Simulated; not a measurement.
# V2O2, PBE +U: a self-consistent calculation at fixed positions

Program: an electronic-structure code (development build), plane waves with its own PAW datasets. The cell is a known structure type with other elements put in, at an estimated volume. It was generated, and needn't be a real material.

## Input

Lengths are in Å, energies in eV and positions fractional. Keys for the starting density, mixing and convergence are left out.

```yaml
crystal:
  lattice:
    - [4.3271465, 2.16357325, 2.16357325]
    - [2.16357325, 4.3271465, 2.16357325]
    - [2.16357325, 2.16357325, 4.3271465]
  atoms:
    - { symbol: V, position: [0.0, 0.0, 0.0], spin: 3.0 }
    - { symbol: V, position: [0.5, 0.5, 0.5], spin: -3.0 }
    - { symbol: O, position: [0.25, 0.25, 0.25] }
    - { symbol: O, position: [0.75, 0.75, 0.75] }
kpoints:
  mp_grid: { grid: [7, 7, 7], shift: [0.0, 0.0, 0.0] }
magnetization:
  spin_polarized: true
scf:
  occupations: { method: gaussian, width: 0.0819 }
hamiltonian:
  pseudopotentials: { kind: paw }
  xc: pbe
  hubbard:
    projectors: all-electron-ortho-atomic
    sites: [{ species: V, l: d, u_eff: 6.76 }]
basis:
  ecutwfc: 420
```

## Result

- Free energy: -6956.2716 eV per cell, -1739.0679 eV per atom (its zero depends on the PAW datasets)
- Energy extrapolated to zero smearing: -6956.2716 eV per cell
- Valence electrons: 38
- k-points at the start of the run: 44
- Spin: collinear
- Total spin moment of the cell: about 0.0 μB

Electrons near each atom are the smooth valence density's integral over a sphere (radii in Å: V 1.40, O 0.95). The spheres may overlap, only waves up to 11 Å⁻¹ are summed, and the values aren't ionic charges. The spin moments are the program's own, from other spheres that don't overlap.

| Atom | Electrons | Spin moment, μB |
|---|---|---|
| V 1 | 12.32 | 2.30 |
| V 2 | 12.32 | -2.30 |
| O 3 | 5.81 | 0.00 |
| O 4 | 5.81 | 0.00 |

Long-wave Fourier components of the smooth valence density, as its integral over the cell times exp(-iG·r), in electrons:

| h k l | d, Å | Re | Im |
|---|---|---|---|
| 0 1 1 | 2.498 | 6.70 | 0.00 |
| 1 0 1 | 2.498 | 6.70 | 0.00 |
| 1 1 0 | 2.498 | 6.70 | 0.00 |
| 2 2 2 | 2.498 | 6.71 | 0.00 |
| 2 1 1 | 2.164 | 19.4 | 0.00 |
| 1 1 2 | 2.164 | 19.4 | 0.00 |
| 1 2 1 | 2.164 | 19.4 | 0.00 |
| 0 1 -1 | 1.530 | 11.7 | 0.00 |
| 1 0 -1 | 1.530 | 11.7 | 0.00 |
| 1 -1 0 | 1.530 | 11.7 | 0.00 |
| 2 3 3 | 1.530 | 11.7 | 0.00 |
| 3 2 3 | 1.530 | 11.7 | 0.00 |
| 3 3 2 | 1.530 | 11.7 | 0.00 |
| 0 2 0 | 1.305 | 3.09 | 0.00 |

This state isn't known to be the ground state.
